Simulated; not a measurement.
# Zr5Se8Bi, r2SCAN: a self-consistent calculation at fixed positions

Program: an electronic-structure code (development build), plane waves with its own PAW datasets. The cell is a known structure type with other elements put in, then strained and with its atoms displaced. It was generated, and needn't be a real material.

## Input

Lengths are in Å, energies in eV and positions fractional. Keys for the starting density, mixing and convergence are left out.

```yaml
crystal:
  lattice:
    - [0.033633, 3.609071, 0.012345]
    - [9.851809, -1.716436, -0.030873]
    - [2.360525, -0.009559, -9.110037]
  atoms:
    - { symbol: Zr, position: [0.169198, 0.308565, 0.504318] }
    - { symbol: Zr, position: [0.834119, 0.690397, 0.490765] }
    - { symbol: Zr, position: [0.81657, 0.591696, 0.839555] }
    - { symbol: Zr, position: [0.21377, 0.409523, 0.149231] }
    - { symbol: Se, position: [0.653939, 0.32689, 0.000716] }
    - { symbol: Se, position: [0.325444, 0.676953, 0.005729] }
    - { symbol: Se, position: [0.924684, 0.853988, 0.671611] }
    - { symbol: Se, position: [0.078703, 0.133998, 0.321947] }
    - { symbol: Zr, position: [0.503009, 0.996591, 0.491895] }
    - { symbol: Se, position: [0.250367, 0.522269, 0.660952] }
    - { symbol: Se, position: [0.768112, 0.489035, 0.341133] }
    - { symbol: Se, position: [0.606172, 0.164721, 0.689703] }
    - { symbol: Se, position: [0.404389, 0.826604, 0.320883] }
    - { symbol: Bi, position: [0.005067, 0.006554, 0.002812] }
kpoints:
  mp_grid: { grid: [5, 2, 2], shift: [0.5, 0.0, 0.0] }
magnetization:
  spin_polarized: false
scf:
  occupations: { method: fermi_dirac, width: 0.0413 }
  lower_state_search: "off"
hamiltonian:
  pseudopotentials: { kind: paw }
  xc: r2scan
total_charge: -1
basis:
  ecutwfc: 500
```

## Result

- Free energy: -77216.9455 eV per cell, -5515.4961 eV per atom (its zero depends on the PAW datasets)
- Energy extrapolated to zero smearing: -77216.9228 eV per cell
- Valence electrons: 204
- k-points at the start of the run: 12
- Spin: not polarised

Electrons near each atom are the smooth valence density's integral over a sphere (radii in Å: Zr 1.40, Se 1.40, Bi 1.40). The spheres may overlap, only waves up to 11 Å⁻¹ are summed, and the values aren't ionic charges.

| Atom | Electrons |
|---|---|
| Zr 1 | 10.08 |
| Zr 2 | 10.26 |
| Zr 3 | 10.20 |
| Zr 4 | 10.19 |
| Se 5 | 15.31 |
| Se 6 | 15.22 |
| Se 7 | 15.37 |
| Se 8 | 15.35 |
| Zr 9 | 10.28 |
| Se 10 | 15.40 |
| Se 11 | 15.35 |
| Se 12 | 15.17 |
| Se 13 | 15.33 |
| Bi 14 | 12.66 |

Long-wave Fourier components of the smooth valence density, as its integral over the cell times exp(-iG·r), in electrons:

| h k l | d, Å | Re | Im |
|---|---|---|---|
| 0 1 0 | 9.546 | -11.4 | 2.12 |
| 0 0 1 | 9.104 | -18.5 | -1.08 |
| 0 1 1 | 7.623 | -18.9 | -3.92 |
| 0 1 -1 | 5.885 | -4.39 | -2.21 |
| 0 2 0 | 4.773 | 5.43 | -3.38 |
| 0 2 1 | 4.751 | 11.9 | -1.22 |
| 0 1 2 | 4.585 | -8.25 | 1.23 |
| 0 0 2 | 4.552 | 11.8 | 0.19 |
| 0 2 -1 | 3.845 | -15.9 | 0.94 |
| 0 2 2 | 3.811 | 2.77 | 5.15 |
| 0 1 -2 | 3.756 | 3.91 | -1.13 |
| 1 0 0 | 3.558 | 4.37 | -1.08 |
| 1 -1 0 | 3.533 | -2.00 | -0.73 |
| 1 0 1 | 3.361 | -16.4 | -1.39 |

This state isn't known to be the ground state.
